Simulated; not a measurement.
# Na3SO4F, r2SCAN: a self-consistent calculation at fixed positions

Program: an electronic-structure code (development build), plane waves with its own PAW datasets. The cell is strained, with displaced atoms. It was generated, and needn't be a real material.

## Input

Lengths are in Å, energies in eV and positions fractional. Keys for the starting density, mixing and convergence are left out.

```yaml
crystal:
  lattice:
    - [4.993445, 0.126912, -0.040868]
    - [-0.030002, 4.852556, 0.110975]
    - [-0.201792, -0.051853, 4.693876]
  atoms:
    - { symbol: Na, position: [0.533677, 0.498265, 0.992966] }
    - { symbol: Na, position: [0.997771, 0.50552, 0.476183] }
    - { symbol: Na, position: [0.474117, 0.017193, 0.498078] }
    - { symbol: S, position: [0.493434, 0.500619, 0.527694] }
    - { symbol: O, position: [0.325291, 0.328085, 0.313359] }
    - { symbol: O, position: [0.666576, 0.667235, 0.332505] }
    - { symbol: O, position: [0.330102, 0.699871, 0.663934] }
    - { symbol: O, position: [0.656401, 0.323723, 0.668114] }
    - { symbol: F, position: [0.987702, 0.00779, 0.998615] }
kpoints:
  mp_grid: { grid: [4, 4, 4], shift: [0.5, 0.0, 0.5] }
magnetization:
  spin_polarized: false
scf:
  occupations: { method: cold, width: 0.1911 }
  lower_state_search: "off"
hamiltonian:
  pseudopotentials: { kind: paw }
  xc: r2scan
basis:
  ecutwfc: 500
```

## Result

- Free energy: -8452.5469 eV per cell, -939.1719 eV per atom (its zero depends on the PAW datasets)
- Energy extrapolated to zero smearing: -8452.5469 eV per cell
- Valence electrons: 64
- k-points at the start of the run: 32
- Spin: not polarised

Electrons near each atom are the smooth valence density's integral over a sphere (radii in Å: Na 1.40, S 1.32, O 0.95, F 0.96). The spheres may overlap, only waves up to 11 Å⁻¹ are summed, and the values aren't ionic charges.

| Atom | Electrons |
|---|---|
| Na 1 | 9.66 |
| Na 2 | 9.15 |
| Na 3 | 9.72 |
| S 4 | 11.14 |
| O 5 | 6.01 |
| O 6 | 6.05 |
| O 7 | 6.11 |
| O 8 | 6.32 |
| F 9 | 6.65 |

Long-wave Fourier components of the smooth valence density, as the integral over the cell of the density times exp(-iG·r), in electrons:

| h k l | d, Å | Re | Im |
|---|---|---|---|
| 1 0 0 | 4.988 | -15.8 | 0.45 |
| 0 1 0 | 4.853 | -14.4 | -0.69 |
| 0 0 1 | 4.692 | -15.0 | -0.70 |
| 1 1 0 | 3.513 | 6.17 | -1.88 |
| 1 0 -1 | 3.509 | 6.95 | 4.76 |
| 1 -1 0 | 3.444 | 5.99 | -3.43 |
| 0 1 1 | 3.395 | 5.21 | 0.78 |
| 0 1 -1 | 3.351 | 5.98 | -1.83 |
| 1 0 1 | 3.333 | 6.11 | 1.01 |
| 1 1 -1 | 2.849 | 20.3 | -13.9 |
| 1 -1 -1 | 2.838 | 20.5 | 12.0 |
| 1 1 1 | 2.776 | 20.7 | 12.9 |
| 1 -1 1 | 2.719 | 21.5 | -8.86 |
| 2 0 0 | 2.494 | 16.2 | -0.10 |

This state isn't known to be the ground state.
